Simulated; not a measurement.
# SrCrO3, r2SCAN with spin-orbit coupling: a self-consistent calculation at fixed positions

Program: an electronic-structure code (development build), plane waves with its own PAW datasets. The cell is a known structure type with other elements put in, at an estimated volume. It was generated, and needn't be a real material.

## Input

Lengths are in Å, energies in eV and positions fractional. Keys for the starting density, mixing and convergence are left out.

```yaml
crystal:
  lattice:
    - [3.814423, 0.0, 0.0]
    - [0.0, 3.814423, 0.0]
    - [0.0, 0.0, 3.814423]
  atoms:
    - { symbol: Sr, position: [0.0, 0.0, 0.0] }
    - { symbol: Cr, position: [0.5, 0.5, 0.5], spin: 3, spin_axis: [-0.90526, 0.11314, 0.40951] }
    - { symbol: O, position: [0.5, 0.5, 0.0] }
    - { symbol: O, position: [0.0, 0.5, 0.5] }
    - { symbol: O, position: [0.5, 0.0, 0.5] }
kpoints:
  mp_grid: { grid: [5, 5, 5], shift: [0.5, 0.5, 0.5] }
magnetization:
  noncollinear: true
  spin_orbit: true
scf:
  occupations: { method: fermi_dirac }
hamiltonian:
  pseudopotentials: { kind: paw_fr }
  xc: r2scan
basis:
  ecutwfc: 500
```

## Result

- Free energy: -8643.7203 eV per cell, -1728.7441 eV per atom (its zero depends on the PAW datasets)
- Energy extrapolated to zero smearing: -8643.6761 eV per cell
- Valence electrons: 42
- k-points at the start of the run: 63
- Spin: spinor wavefunctions
- Total spin moment of the cell: about (-1.8, 0.2, 0.8) μB

Electrons near each atom are the smooth valence density's integral over a sphere (radii in Å: Sr 1.40, Cr 1.40, O 0.95). The spheres may overlap, only waves up to 11 Å⁻¹ are summed, and the values aren't ionic charges. The spin moments are the program's own, under a smooth weight round each atom that overlaps its neighbours', so an atom can show some of a neighbour's spin and they needn't add up to the total.

| Atom | Electrons | Spin moment (x, y, z), μB |
|---|---|---|
| Sr 1 | 8.09 | 0.00, 0.00, 0.00 |
| Cr 2 | 14.68 | -1.65, 0.21, 0.75 |
| O 3 | 5.77 | -0.19, 0.02, 0.09 |
| O 4 | 5.77 | -0.19, 0.02, 0.09 |
| O 5 | 5.77 | -0.19, 0.02, 0.09 |

Long-wave Fourier components of the smooth valence density, as its integral over the cell times exp(-iG·r), in electrons:

| h k l | d, Å | Re | Im |
|---|---|---|---|
| 0 0 1 | 3.814 | -9.63 | 0.00 |
| 0 1 0 | 3.814 | -9.63 | 0.00 |
| 1 0 0 | 3.814 | -9.63 | 0.00 |
| 0 1 1 | 2.697 | 8.36 | 0.00 |
| 0 1 -1 | 2.697 | 8.36 | 0.00 |
| 1 0 1 | 2.697 | 8.36 | 0.00 |
| 1 0 -1 | 2.697 | 8.36 | 0.00 |
| 1 1 0 | 2.697 | 8.36 | 0.00 |
| 1 -1 0 | 2.697 | 8.36 | 0.00 |
| 1 1 1 | 2.202 | 6.01 | 0.00 |
| 1 1 -1 | 2.202 | 6.01 | 0.00 |
| 1 -1 1 | 2.202 | 6.01 | 0.00 |
| 1 -1 -1 | 2.202 | 6.01 | 0.00 |
| 0 0 2 | 1.907 | 16.7 | 0.00 |

This state isn't known to be the ground state.
